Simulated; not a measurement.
# S8Tm4Cd2, a composed functional: a self-consistent calculation at fixed positions

Program: an electronic-structure code (development build), plane waves with its own PAW datasets. The cell is a known structure type with other elements put in, at an estimated volume. It was generated, and needn't be a real material.

## Input

Lengths are in Å, energies in eV and positions fractional. Keys for the starting density, mixing and convergence are left out.

```yaml
crystal:
  lattice:
    - [0.0, 5.572227, 5.572227]
    - [5.572227, 0.0, 5.572227]
    - [5.572227, 5.572227, 0.0]
  atoms:
    - { symbol: S, position: [0.25737, 0.25737, 0.25737] }
    - { symbol: S, position: [0.27211, 0.74263, 0.74263] }
    - { symbol: S, position: [0.25737, 0.25737, 0.72789] }
    - { symbol: S, position: [0.74263, 0.27211, 0.74263] }
    - { symbol: S, position: [0.72789, 0.25737, 0.25737] }
    - { symbol: S, position: [0.74263, 0.74263, 0.74263] }
    - { symbol: S, position: [0.25737, 0.72789, 0.25737] }
    - { symbol: S, position: [0.74263, 0.74263, 0.27211] }
    - { symbol: Tm, position: [0.5, 0.5, 0.5] }
    - { symbol: Tm, position: [0.0, 0.5, 0.5] }
    - { symbol: Tm, position: [0.5, 0.5, 0.0] }
    - { symbol: Tm, position: [0.5, 0.0, 0.5] }
    - { symbol: Cd, position: [0.125, 0.125, 0.125] }
    - { symbol: Cd, position: [0.875, 0.875, 0.875] }
kpoints:
  mp_grid: { grid: [3, 3, 3], shift: [0.0, 0.0, 0.0] }
magnetization:
  spin_polarized: false
scf:
  occupations: { method: fermi_dirac }
  lower_state_search: "off"
hamiltonian:
  pseudopotentials: { kind: paw }
  xc:
    exchange: { pbe: { weight: 1.0, kappa: 0.664, mu: 0.1548 } }
    correlation: { pbe: { weight: 1.0, beta: 0.0683 } }
basis:
  ecutwfc: 420
```

## Result

- Free energy: -74808.8310 eV per cell, -5343.4879 eV per atom (its zero depends on the PAW datasets)
- Energy extrapolated to zero smearing: -74808.0262 eV per cell
- Valence electrons: 180
- k-points at the start of the run: 4
- Spin: not polarised

Electrons near each atom are the smooth valence density's integral over a sphere (radii in Å: S 1.32, Tm 1.40, Cd 1.40). The spheres may overlap, only waves up to 11 Å⁻¹ are summed, and the values aren't ionic charges.

| Atom | Electrons |
|---|---|
| S 1 | 5.35 |
| S 2 | 5.35 |
| S 3 | 5.35 |
| S 4 | 5.35 |
| S 5 | 5.35 |
| S 6 | 5.35 |
| S 7 | 5.35 |
| S 8 | 5.35 |
| Tm 9 | 20.85 |
| Tm 10 | 20.85 |
| Tm 11 | 20.85 |
| Tm 12 | 20.85 |
| Cd 13 | 18.67 |
| Cd 14 | 18.67 |

Long-wave Fourier components of the smooth valence density, as its integral over the cell times exp(-iG·r), in electrons:

| h k l | d, Å | Re | Im |
|---|---|---|---|
| 0 0 1 | 6.434 | -18.7 | 0.00 |
| 0 1 0 | 6.434 | -18.7 | 0.00 |
| 1 0 0 | 6.434 | -18.7 | 0.00 |
| 1 1 1 | 6.434 | 18.7 | 0.00 |
| 0 1 -1 | 3.940 | 31.3 | 0.00 |
| 1 0 -1 | 3.940 | 31.3 | 0.00 |
| 1 1 2 | 3.940 | -31.3 | 0.00 |
| 1 -1 0 | 3.940 | 31.3 | 0.00 |
| 1 2 1 | 3.940 | -31.3 | 0.00 |
| 2 1 1 | 3.940 | -31.3 | 0.00 |
| 0 1 2 | 3.360 | -53.0 | 0.00 |
| 0 2 1 | 3.360 | -53.0 | 0.00 |
| 1 0 2 | 3.360 | -53.0 | 0.00 |
| 1 1 -1 | 3.360 | 53.0 | 0.00 |

This state isn't known to be the ground state.
